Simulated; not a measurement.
# LaCo2B2H2O4In2, r2SCAN +U: a self-consistent calculation at fixed positions

Program: an electronic-structure code (development build), plane waves with its own PAW datasets. The cell is a stack of two films. It was generated, and needn't be a real material.

## Input

Lengths are in Å, energies in eV and positions fractional. Keys for the starting density, mixing and convergence are left out.

```yaml
crystal:
  lattice:
    - [3.370574, -0.061138, -0.051557]
    - [1.013243, -7.093141, -0.17573]
    - [-0.097993, 0.14729, 6.634439]
  atoms:
    - { symbol: La, position: [0.154292, 0.277511, 0.382628] }
    - { symbol: Co, position: [0.965238, 0.688635, 0.284075] }
    - { symbol: Co, position: [0.543819, 0.514554, 0.080941] }
    - { symbol: B, position: [0.68333, 0.216409, 0.029363] }
    - { symbol: B, position: [0.813793, 0.980021, 0.328327] }
    - { symbol: H, position: [0.027283, 0.992603, 0.62564] }
    - { symbol: H, position: [0.535891, 0.522295, 0.593384] }
    - { symbol: O, position: [0.035655, 0.983129, 0.786854] }
    - { symbol: O, position: [0.548953, 0.675776, 0.555237] }
    - { symbol: O, position: [0.031497, 0.585779, 0.914754] }
    - { symbol: O, position: [0.542052, 0.323508, 0.650443] }
    - { symbol: In, position: [0.03924, 0.296406, 0.844472] }
    - { symbol: In, position: [0.535135, 0.78091, 0.852763] }
kpoints:
  mp_grid: { grid: [5, 3, 3], shift: [0.0, 0.0, 0.5] }
magnetization:
  spin_polarized: false
scf:
  occupations: { method: fermi_dirac, width: 0.0221 }
  lower_state_search: "off"
hamiltonian:
  pseudopotentials: { kind: paw }
  xc: r2scan
  hubbard: { projectors: atomic, sites: [{ species: Co, l: d, u_eff: 3.58 }] }
basis:
  ecutwfc: 500
```

## Result

- Free energy: -30356.0909 eV per cell, -2335.0839 eV per atom (its zero depends on the PAW datasets)
- Energy extrapolated to zero smearing: -30356.0844 eV per cell
- Valence electrons: 103
- k-points at the start of the run: 23
- Spin: not polarised

Electrons near each atom are the smooth valence density's integral over a sphere (radii in Å: La 1.40, Co 1.39, B 1.15, H 0.66, O 0.95, In 1.40). The spheres may overlap, only waves up to 11 Å⁻¹ are summed, and the values aren't ionic charges.

| Atom | Electrons |
|---|---|
| La 1 | 8.39 |
| Co 2 | 16.39 |
| Co 3 | 17.06 |
| B 4 | 2.80 |
| B 5 | 2.36 |
| H 6 | 0.83 |
| H 7 | 0.78 |
| O 8 | 5.80 |
| O 9 | 5.71 |
| O 10 | 5.76 |
| O 11 | 5.80 |
| In 12 | 12.11 |
| In 13 | 11.65 |

Eigenvalues of the Hubbard occupation matrices (for one spin):

- Co 2 3d: 0.36 0.80 0.91 0.96 0.99
- Co 3 3d: 0.65 0.74 0.88 0.93 0.97

Long-wave Fourier components of the smooth valence density, as its integral over the cell times exp(-iG·r), in electrons:

| h k l | d, Å | Re | Im |
|---|---|---|---|
| 0 1 0 | 7.068 | -25.7 | 9.24 |
| 0 0 1 | 6.627 | 14.8 | 2.54 |
| 0 1 -1 | 4.945 | -20.7 | -8.63 |
| 0 1 1 | 4.731 | -1.30 | 13.0 |
| 0 2 0 | 3.534 | -13.8 | -5.97 |
| 1 0 0 | 3.327 | 2.74 | 6.07 |
| 0 0 2 | 3.314 | -8.89 | 12.4 |
| 1 1 0 | 3.213 | 1.35 | -6.52 |
| 0 2 -1 | 3.178 | 27.6 | 4.15 |
| 0 2 1 | 3.063 | -2.77 | -3.04 |
| 0 1 -2 | 3.053 | -5.13 | -16.6 |
| 1 0 -1 | 3.002 | -8.37 | 8.68 |
| 0 1 2 | 2.950 | -13.4 | 4.13 |
| 1 0 1 | 2.947 | -0.89 | -3.54 |

This state isn't known to be the ground state.
